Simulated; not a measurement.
# As, PBE: a self-consistent calculation at fixed positions

Program: an electronic-structure code (development build), plane waves with its own PAW datasets. The system is an isolated atom, molecule or cluster in a periodic box.

## Input

Lengths are in Å, energies in eV and positions fractional. Keys for the starting density, mixing and convergence are left out.

```yaml
crystal:
  lattice:
    - [10.037301, 0.0, 0.0]
    - [0.0, 8.746302, 0.0]
    - [0.0, 0.0, 11.845822]
  atoms:
    - { symbol: As, position: [0.157178, 0.452553, 0.233506] }
kpoints:
  mp_grid: { grid: [1, 1, 1], shift: [0.0, 0.0, 0.0] }
magnetization:
  spin_polarized: false
scf:
  occupations: { method: cold, width: 0.0942 }
  lower_state_search: "off"
hamiltonian:
  pseudopotentials: { kind: paw }
  xc: pbe
basis:
  ecutwfc: 420
```

## Result

- Free energy: -4851.5576 eV per cell, -4851.5576 eV per atom (its zero depends on the PAW datasets)
- Energy extrapolated to zero smearing: -4851.5267 eV per cell
- Valence electrons: 15
- k-points at the start of the run: 1
- Spin: not polarised

Electrons near each atom are the smooth valence density's integral over a sphere (radii in Å: As 1.40). The spheres may overlap, only waves up to 11 Å⁻¹ are summed, and the values aren't ionic charges.

| Atom | Electrons |
|---|---|
| As 1 | 13.43 |

Long-wave Fourier components of the smooth valence density, as its integral over the cell times exp(-iG·r), in electrons:

| h k l | d, Å | Re | Im |
|---|---|---|---|
| 0 0 1 | 11.846 | 1.50 | -14.4 |
| 1 0 0 | 10.037 | 7.88 | -11.9 |
| 0 1 0 | 8.746 | -13.5 | -4.14 |
| 1 0 1 | 7.658 | -10.7 | -8.78 |
| 1 0 -1 | 7.658 | 12.3 | 6.39 |
| 0 1 1 | 7.036 | -5.35 | 12.6 |
| 0 1 -1 | 7.036 | 2.64 | -13.4 |
| 1 1 0 | 6.594 | -10.4 | 8.59 |
| 1 -1 0 | 6.594 | -3.80 | 13.0 |
| 0 0 2 | 5.923 | -12.9 | -2.71 |
| 1 1 1 | 5.762 | 7.25 | 10.9 |
| 1 1 -1 | 5.762 | -9.34 | -9.20 |
| 1 -1 1 | 5.762 | 12.1 | 4.97 |
| 1 -1 -1 | 5.762 | -12.9 | -2.37 |

This state isn't known to be the ground state.
